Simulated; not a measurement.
# Er4I5, PBE: a self-consistent calculation at fixed positions

Program: an electronic-structure code (development build), plane waves with its own PAW datasets. The cell is strained, with displaced atoms. It was generated, and needn't be a real material.

## Input

Lengths are in Å, energies in eV and positions fractional. Keys for the starting density, mixing and convergence are left out.

```yaml
crystal:
  lattice:
    - [0.027457, 3.957534, -0.019054]
    - [9.208463, -1.915438, 0.021287]
    - [1.898811, 0.052302, -8.120466]
  atoms:
    - { symbol: Er, position: [0.657329, 0.269454, 0.918815] }
    - { symbol: Er, position: [0.281457, 0.688374, 0.061828] }
    - { symbol: Er, position: [0.946277, 0.995995, 0.20478] }
    - { symbol: Er, position: [0.090643, 0.000825, 0.781146] }
    - { symbol: I, position: [0.500148, 0.998219, 0.472182] }
    - { symbol: I, position: [0.241362, 0.347735, 0.174183] }
    - { symbol: I, position: [0.893924, 0.642678, 0.835857] }
    - { symbol: I, position: [0.150569, 0.305461, 0.666166] }
    - { symbol: I, position: [0.747373, 0.658578, 0.33101] }
kpoints:
  mp_grid: { grid: [5, 2, 3], shift: [0.5, 0.0, 0.5] }
magnetization:
  spin_polarized: false
scf:
  occupations: { method: fermi_dirac }
  lower_state_search: "off"
hamiltonian:
  pseudopotentials: { kind: paw }
  xc: pbe
basis:
  ecutwfc: 420
```

## Result

- Free energy: -85916.9666 eV per cell, -9546.3296 eV per atom (its zero depends on the PAW datasets)
- Energy extrapolated to zero smearing: -85915.8911 eV per cell
- Valence electrons: 173
- k-points at the start of the run: 16
- Spin: not polarised

Electrons near each atom are the smooth valence density's integral over a sphere (radii in Å: Er 1.40, I 1.40). The spheres may overlap, only waves up to 11 Å⁻¹ are summed, and the values aren't ionic charges.

| Atom | Electrons |
|---|---|
| Er 1 | 20.14 |
| Er 2 | 20.26 |
| Er 3 | 20.05 |
| Er 4 | 20.07 |
| I 5 | 15.21 |
| I 6 | 15.19 |
| I 7 | 15.30 |
| I 8 | 15.28 |
| I 9 | 15.20 |

Long-wave Fourier components of the smooth valence density, as its integral over the cell times exp(-iG·r), in electrons:

| h k l | d, Å | Re | Im |
|---|---|---|---|
| 0 1 0 | 8.982 | 13.9 | -2.95 |
| 0 0 1 | 8.123 | 30.8 | -0.70 |
| 0 1 1 | 6.844 | 2.85 | 2.96 |
| 0 1 -1 | 5.443 | -34.2 | -0.71 |
| 0 2 0 | 4.491 | -4.12 | -11.3 |
| 0 2 1 | 4.372 | -28.2 | -15.1 |
| 0 1 2 | 4.062 | -20.7 | 5.28 |
| 0 0 2 | 4.061 | -23.0 | 4.90 |
| 1 0 0 | 3.874 | 22.3 | -8.29 |
| 1 -1 0 | 3.855 | 17.7 | -6.24 |
| 0 2 -1 | 3.600 | -23.0 | 0.72 |
| 1 0 1 | 3.578 | 12.3 | 5.21 |
| 1 -1 -1 | 3.537 | -33.0 | 5.54 |
| 1 -1 1 | 3.431 | 15.1 | -16.7 |

This state isn't known to be the ground state.
